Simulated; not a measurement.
# Ag3Lu3Ge3, HSE06: a self-consistent calculation at fixed positions

Program: an electronic-structure code (development build), plane waves with its own PAW datasets. The cell is a known structure type with other elements put in, then strained and with its atoms displaced. It was generated, and needn't be a real material.

## Input

Lengths are in Å, energies in eV and positions fractional. Keys for the starting density, mixing and convergence are left out.

```yaml
crystal:
  lattice:
    - [6.835653, 0.021184, 0.213507]
    - [-3.399481, 5.846349, -0.039344]
    - [0.123572, 0.045051, 3.927417]
  atoms:
    - { symbol: Ag, position: [0.009865, 0.9919, 0.031249] }
    - { symbol: Lu, position: [0.595885, 0.019181, 0.015491] }
    - { symbol: Lu, position: [0.419599, 0.404019, 0.986751] }
    - { symbol: Lu, position: [0.007545, 0.599286, 0.988445] }
    - { symbol: Ge, position: [0.247244, 0.005585, 0.477104] }
    - { symbol: Ge, position: [0.726826, 0.743149, 0.513569] }
    - { symbol: Ge, position: [0.003833, 0.258072, 0.463744] }
    - { symbol: Ag, position: [0.343163, 0.653135, 0.502467] }
    - { symbol: Ag, position: [0.679961, 0.329076, 0.475977] }
kpoints:
  mp_grid: { grid: [2, 2, 3], shift: [0, 0, 0] }
magnetization:
  spin_polarized: false
scf:
  occupations: { method: fermi_dirac, width: 0.1186 }
hamiltonian:
  pseudopotentials: { kind: paw }
  xc: hse06
basis:
  ecutwfc: 420
```

## Result

The hybrid ran on the mesh above. Its free energy and density were then corrected to a 3×3×5 mesh, by adding the change that a PBE run showed between the two meshes.

- Free energy: -79866.5235 eV per cell, -8874.0582 eV per atom (its zero depends on the PAW datasets)
- Valence electrons: 174
- k-points at the start of the run: 8
- Spin: not polarised

Electrons near each atom are the smooth valence density's integral over a sphere (radii in Å: Ag 1.40, Lu 1.40, Ge 1.40). The spheres may overlap, only waves up to 11 Å⁻¹ are summed, and the values aren't ionic charges.

| Atom | Electrons |
|---|---|
| Ag 1 | 18.62 |
| Lu 2 | 23.02 |
| Lu 3 | 23.05 |
| Lu 4 | 23.04 |
| Ge 5 | 13.24 |
| Ge 6 | 13.25 |
| Ge 7 | 13.24 |
| Ag 8 | 18.59 |
| Ag 9 | 18.65 |

Long-wave Fourier components of the smooth valence density, as the integral over the cell of the density times exp(-iG·r), in electrons:

| h k l | d, Å | Re | Im |
|---|---|---|---|
| 1 0 0 | 5.910 | -4.39 | 0.52 |
| 1 -1 0 | 5.884 | -2.93 | -2.49 |
| 0 1 0 | 5.856 | -3.86 | -2.86 |
| 0 0 1 | 3.921 | 11.1 | -6.88 |
| 2 -1 0 | 3.413 | 3.38 | -21.0 |
| 1 1 0 | 3.396 | 10.1 | 16.7 |
| 1 -2 0 | 3.381 | 7.07 | 6.61 |
| 1 0 1 | 3.371 | 6.41 | -3.65 |
| 1 -1 1 | 3.329 | 2.74 | -6.10 |
| 0 1 1 | 3.293 | 1.19 | -7.64 |
| 0 1 -1 | 3.224 | 11.4 | 6.72 |
| 1 -1 -1 | 3.201 | 2.00 | -8.64 |
| 1 0 -1 | 3.173 | 3.63 | 2.12 |
| 2 0 0 | 2.955 | 22.3 | -6.34 |

This state isn't known to be the ground state.
